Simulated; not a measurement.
# Ce2In6, PBE: a self-consistent calculation at fixed positions

Program: an electronic-structure code (development build), plane waves with its own PAW datasets. The cell is strained, with displaced atoms. It was generated, and needn't be a real material.

## Input

Lengths are in Å, energies in eV and positions fractional. Keys for the starting density, mixing and convergence are left out.

```yaml
crystal:
  lattice:
    - [4.657115, -0.153917, -4.760447]
    - [-0.031418, 4.769268, 0.122498]
    - [4.621606, 0.09108, 4.724938]
  atoms:
    - { symbol: Ce, position: [0.985618, 0.008862, 0.025061] }
    - { symbol: Ce, position: [0.487976, 0.008555, 0.496735] }
    - { symbol: In, position: [0.24315, 0.520188, 0.765112] }
    - { symbol: In, position: [0.74434, 0.49863, 0.243334] }
    - { symbol: In, position: [0.997308, 0.022556, 0.500494] }
    - { symbol: In, position: [0.501154, 0.98198, 0.020895] }
    - { symbol: In, position: [0.255454, 0.512545, 0.256001] }
    - { symbol: In, position: [0.76761, 0.492286, 0.743234] }
kpoints:
  mp_grid: { grid: [3, 4, 3], shift: [0.0, 0.5, 0.5] }
magnetization:
  spin_polarized: false
scf:
  occupations: { method: fermi_dirac }
  lower_state_search: "off"
hamiltonian:
  pseudopotentials: { kind: paw }
  xc: pbe
basis:
  ecutwfc: 420
```

## Result

- Free energy: -46741.4378 eV per cell, -5842.6797 eV per atom (its zero depends on the PAW datasets)
- Energy extrapolated to zero smearing: -46741.1980 eV per cell
- Valence electrons: 102
- k-points at the start of the run: 18
- Spin: not polarised

Electrons near each atom are the smooth valence density's integral over a sphere (radii in Å: Ce 1.40, In 1.40). The spheres may overlap, only waves up to 11 Å⁻¹ are summed, and the values aren't ionic charges.

| Atom | Electrons |
|---|---|
| Ce 1 | 9.36 |
| Ce 2 | 9.35 |
| In 3 | 11.43 |
| In 4 | 11.48 |
| In 5 | 11.47 |
| In 6 | 11.47 |
| In 7 | 11.48 |
| In 8 | 11.44 |

Long-wave Fourier components of the smooth valence density, as its integral over the cell times exp(-iG·r), in electrons:

| h k l | d, Å | Re | Im |
|---|---|---|---|
| 1 0 0 | 6.653 | 0.94 | 0.36 |
| 0 0 1 | 6.606 | 0.43 | -3.24 |
| 0 1 0 | 4.764 | -4.56 | 0.35 |
| 1 0 -1 | 4.738 | -4.73 | -1.91 |
| 1 0 1 | 4.639 | -4.57 | 3.15 |
| 1 -1 0 | 3.960 | -3.26 | 2.67 |
| 0 1 1 | 3.914 | -0.63 | 0.14 |
| 0 1 -1 | 3.816 | -0.63 | 4.59 |
| 1 1 0 | 3.793 | 1.60 | -2.05 |
| 1 -1 -1 | 3.449 | -6.02 | 3.92 |
| 1 -1 1 | 3.346 | -5.60 | -0.56 |
| 2 0 0 | 3.326 | -5.82 | 3.00 |
| 0 0 2 | 3.303 | -6.25 | -2.78 |
| 1 1 1 | 3.302 | -5.86 | 0.21 |

This state isn't known to be the ground state.
